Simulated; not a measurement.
# CeSb2, r2SCAN: a self-consistent calculation at fixed positions

Program: an electronic-structure code (development build), plane waves with its own PAW datasets. The cell is a crystal's, with a point defect. It was generated, and needn't be a real material.

## Input

Lengths are in Å, energies in eV and positions fractional. Keys for the starting density, mixing and convergence are left out.

```yaml
crystal:
  lattice:
    - [-3.303559, 6.249328, 3.200953]
    - [3.244673, -0.035995, 3.214057]
    - [3.390021, 3.258566, -0.181343]
  atoms:
    - { symbol: Ce, position: [0.00082, 0.971162, 0.021291] }
    - { symbol: Sb, position: [0.25617, 0.743931, 0.494167] }
    - { symbol: Sb, position: [0.749213, 0.23522, 0.496439] }
kpoints:
  mp_grid: { grid: [3, 5, 5], shift: [0.0, 0.0, 0.0] }
magnetization:
  spin_polarized: false
scf:
  occupations: { method: fermi_dirac }
  lower_state_search: standard
hamiltonian:
  pseudopotentials: { kind: paw }
  xc: r2scan
basis:
  ecutwfc: 500
```

## Result

- Free energy: -19587.7365 eV per cell, -6529.2455 eV per atom (its zero depends on the PAW datasets)
- Energy extrapolated to zero smearing: -19587.6092 eV per cell
- Valence electrons: 42
- k-points at the start of the run: 38
- Spin: not polarised

Electrons near each atom are the smooth valence density's integral over a sphere (radii in Å: Ce 1.40, Sb 1.40). The spheres may overlap, only waves up to 11 Å⁻¹ are summed, and the values aren't ionic charges.

| Atom | Electrons |
|---|---|
| Ce 1 | 9.18 |
| Sb 2 | 12.97 |
| Sb 3 | 12.98 |

Long-wave Fourier components of the smooth valence density, as its integral over the cell times exp(-iG·r), in electrons:

| h k l | d, Å | Re | Im |
|---|---|---|---|
| 1 0 0 | 7.453 | 9.31 | -0.04 |
| 1 0 1 | 3.993 | 6.68 | -0.94 |
| 0 0 1 | 3.967 | -15.1 | -1.52 |
| 0 1 0 | 3.961 | 6.92 | 1.23 |
| 0 1 1 | 3.955 | 6.01 | 0.25 |
| 1 -1 0 | 3.744 | -14.7 | 0.57 |
| 2 0 0 | 3.726 | -14.6 | 0.64 |
| 1 1 1 | 3.687 | -14.5 | -1.36 |
| 1 -1 -1 | 3.327 | 24.3 | -2.42 |
| 1 1 0 | 3.294 | 24.1 | 1.83 |
| 2 0 1 | 3.195 | 23.5 | -0.78 |
| 1 0 -1 | 3.157 | 5.23 | 0.63 |
| 2 -1 0 | 2.950 | 4.45 | -0.86 |
| 2 1 1 | 2.897 | 5.20 | 0.21 |

This state isn't known to be the ground state.
